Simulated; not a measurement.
# MgCl2O2H4, PBE: a self-consistent calculation at fixed positions

Program: an electronic-structure code (development build), plane waves with its own PAW datasets. The cell is a slab in vacuum. It was generated, and needn't be a real material.

## Input

Lengths are in Å, energies in eV and positions fractional. Keys for the starting density, mixing and convergence are left out.

```yaml
crystal:
  lattice:
    - [5.821694, 0.0, 0.0]
    - [-0.861483, 5.688906, 0.0]
    - [0.0, 0.0, 19.40484838]
  atoms:
    - { symbol: Mg, position: [0.004915, 0.000419, 0.41464215] }
    - { symbol: Cl, position: [0.276634, 0.274544, 0.49908278] }
    - { symbol: Cl, position: [0.808822, 0.799934, 0.52104786] }
    - { symbol: O, position: [0.24445, 0.762295, 0.41351394] }
    - { symbol: O, position: [0.762284, 0.244496, 0.41562574] }
    - { symbol: H, position: [0.490712, 0.834712, 0.58612356] }
    - { symbol: H, position: [0.242481, 0.584102, 0.43298468] }
    - { symbol: H, position: [0.58786, 0.240037, 0.43338663] }
    - { symbol: H, position: [0.838493, 0.490671, 0.58648606] }
kpoints:
  mp_grid: { grid: [3, 3, 1], shift: [0.0, 0.0, 0.0] }
magnetization:
  spin_polarized: false
scf:
  occupations: { method: fermi_dirac }
hamiltonian:
  pseudopotentials: { kind: paw }
  xc: pbe
basis:
  ecutwfc: 420
efield:
  axis: 3
  dipole_correction: true
```

## Result

- Free energy: -5275.9247 eV per cell, -586.2139 eV per atom (its zero depends on the PAW datasets)
- Energy extrapolated to zero smearing: -5275.7898 eV per cell
- Valence electrons: 40
- k-points at the start of the run: 5
- Spin: not polarised

Electrons near each atom are the smooth valence density's integral over a sphere (radii in Å: Mg 1.40, Cl 1.28, O 0.95, H 0.66). The spheres may overlap, only waves up to 11 Å⁻¹ are summed, and the values aren't ionic charges.

| Atom | Electrons |
|---|---|
| Mg 1 | 8.84 |
| Cl 2 | 6.12 |
| Cl 3 | 5.95 |
| O 4 | 5.59 |
| O 5 | 5.60 |
| H 6 | 0.37 |
| H 7 | 0.78 |
| H 8 | 0.82 |
| H 9 | 0.37 |

Long-wave Fourier components of the smooth valence density, as its integral over the cell times exp(-iG·r), in electrons:

| h k l | d, Å | Re | Im |
|---|---|---|---|
| 0 0 1 | 19.405 | -36.0 | -10.1 |
| 0 0 2 | 9.702 | 25.3 | 16.8 |
| 0 0 3 | 6.468 | -11.5 | -18.1 |
| 1 0 0 | 5.756 | 9.22 | -0.47 |
| 0 1 0 | 5.689 | 8.98 | -0.12 |
| 1 0 1 | 5.518 | -9.35 | -3.69 |
| 1 0 -1 | 5.518 | -6.65 | 4.69 |
| 0 1 1 | 5.459 | -8.89 | -3.96 |
| 0 1 -1 | 5.459 | -6.65 | 4.49 |
| 1 0 2 | 4.950 | 7.12 | 6.46 |
| 1 0 -2 | 4.950 | 2.36 | -7.60 |
| 0 1 2 | 4.907 | 6.60 | 6.46 |
| 0 1 -2 | 4.907 | 2.46 | -7.73 |
| 0 0 4 | 4.851 | -1.23 | 13.9 |

This state isn't known to be the ground state.
